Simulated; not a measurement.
# LuN, HSE06: a self-consistent calculation at fixed positions

Program: an electronic-structure code (development build), plane waves with its own PAW datasets. The cell is a known structure type with other elements put in, at an estimated volume. It was generated, and needn't be a real material.

## Input

Lengths are in Å, energies in eV and positions fractional. Keys for the starting density, mixing and convergence are left out.

```yaml
crystal:
  lattice:
    - [0.0, 2.450254, 2.450254]
    - [2.450254, 0.0, 2.450254]
    - [2.450254, 2.450254, 0.0]
  atoms:
    - { symbol: Lu, position: [0.0, 0.0, 0.0] }
    - { symbol: "N", position: [0.5, 0.5, 0.5] }
kpoints:
  mp_grid: { grid: [4, 4, 4], shift: [0, 0, 0] }
magnetization:
  spin_polarized: false
scf:
  occupations: { method: fermi_dirac }
hamiltonian:
  pseudopotentials: { kind: paw }
  xc: hse06
basis:
  ecutwfc: 420
```

## Result

The hybrid ran on the mesh above. Its free energy and density were then corrected to a 6×6×6 mesh, by adding the change that a PBE run showed between the two meshes.

- Free energy: -15119.6507 eV per cell, -7559.8254 eV per atom (its zero depends on the PAW datasets)
- Valence electrons: 30
- k-points at the start of the run: 8
- Spin: not polarised

Electrons near each atom are the smooth valence density's integral over a sphere (radii in Å: Lu 1.40, N 1.02). The spheres may overlap, only waves up to 11 Å⁻¹ are summed, and the values aren't ionic charges.

| Atom | Electrons |
|---|---|
| Lu 1 | 22.90 |
| N 2 | 4.83 |

Long-wave Fourier components of the smooth valence density, as its integral over the cell times exp(-iG·r), in electrons:

| h k l | d, Å | Re | Im |
|---|---|---|---|
| 0 1 0 | 2.829 | 13.3 | 0.00 |
| 1 0 0 | 2.829 | 13.3 | 0.00 |
| 1 1 1 | 2.829 | 13.3 | 0.00 |
| 0 0 1 | 2.829 | 13.3 | 0.00 |
| 0 1 1 | 2.450 | 17.9 | 0.00 |
| 1 0 1 | 2.450 | 17.9 | 0.00 |
| 1 1 0 | 2.450 | 17.9 | 0.00 |
| 1 -1 0 | 1.733 | 12.1 | 0.00 |
| 1 2 1 | 1.733 | 12.1 | 0.00 |
| 2 1 1 | 1.733 | 12.1 | 0.00 |
| 0 1 -1 | 1.733 | 12.1 | 0.00 |
| 1 0 -1 | 1.733 | 12.1 | 0.00 |
| 1 1 2 | 1.733 | 12.1 | 0.00 |
| 0 2 1 | 1.478 | 7.48 | 0.00 |

This state isn't known to be the ground state.
